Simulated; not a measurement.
# Na3In3Au3, r2SCAN: a self-consistent calculation at fixed positions

Program: an electronic-structure code (development build), plane waves with its own PAW datasets. The cell is a known structure type with other elements put in, then strained and with its atoms displaced. It was generated, and needn't be a real material.

## Input

Lengths are in Å, energies in eV and positions fractional. Keys for the starting density, mixing and convergence are left out.

```yaml
crystal:
  lattice:
    - [3.761213, 6.459187, -0.017718]
    - [-3.616487, 6.37563, 0.026509]
    - [-0.022318, 0.002561, 3.735125]
  atoms:
    - { symbol: Na, position: [0.603499, 0.390439, 0.516028] }
    - { symbol: Na, position: [0.42284, 0.009218, 0.483922] }
    - { symbol: Na, position: [0.993672, 0.605777, 0.493088] }
    - { symbol: In, position: [0.240822, 0.757318, 0.984126] }
    - { symbol: In, position: [0.751751, 0.011861, 0.993124] }
    - { symbol: In, position: [0.999959, 0.249334, 0.004614] }
    - { symbol: Au, position: [0.342488, 0.331833, 0.018987] }
    - { symbol: Au, position: [0.654275, 0.685949, 0.028197] }
    - { symbol: Au, position: [0.983088, 0.014755, 0.510043] }
kpoints:
  mp_grid: { grid: [3, 3, 5], shift: [0.5, 0.5, 0.5] }
magnetization:
  spin_polarized: false
scf:
  occupations: { method: fermi_dirac }
  lower_state_search: "off"
hamiltonian:
  pseudopotentials: { kind: paw }
  xc: r2scan
basis:
  ecutwfc: 500
```

## Result

- Free energy: -60793.6443 eV per cell, -6754.8494 eV per atom (its zero depends on the PAW datasets)
- Energy extrapolated to zero smearing: -60793.6002 eV per cell
- Valence electrons: 123
- k-points at the start of the run: 23
- Spin: not polarised

Electrons near each atom are the smooth valence density's integral over a sphere (radii in Å: Na 1.40, In 1.40, Au 1.40). The spheres may overlap, only waves up to 11 Å⁻¹ are summed, and the values aren't ionic charges.

| Atom | Electrons |
|---|---|
| Na 1 | 8.47 |
| Na 2 | 8.48 |
| Na 3 | 8.42 |
| In 4 | 11.60 |
| In 5 | 11.75 |
| In 6 | 11.65 |
| Au 7 | 17.93 |
| Au 8 | 17.90 |
| Au 9 | 18.32 |

Long-wave Fourier components of the smooth valence density, as its integral over the cell times exp(-iG·r), in electrons:

| h k l | d, Å | Re | Im |
|---|---|---|---|
| 1 0 0 | 6.458 | 4.37 | 3.11 |
| 1 1 0 | 6.416 | 6.37 | 2.81 |
| 0 1 0 | 6.333 | 9.03 | -2.21 |
| 2 1 0 | 3.737 | 25.5 | -2.46 |
| 0 0 1 | 3.735 | 18.8 | -2.53 |
| 1 -1 0 | 3.688 | 21.2 | 5.92 |
| 1 2 0 | 3.664 | 23.5 | -0.66 |
| 1 0 -1 | 3.247 | -13.3 | -5.20 |
| 0 1 1 | 3.233 | -10.8 | 3.33 |
| 1 1 1 | 3.230 | -12.4 | 4.17 |
| 2 0 0 | 3.229 | 7.31 | 1.30 |
| 1 1 -1 | 3.226 | -9.86 | -5.95 |
| 1 0 1 | 3.220 | -12.8 | -0.28 |
| 2 2 0 | 3.208 | 5.51 | 2.18 |

This state isn't known to be the ground state.
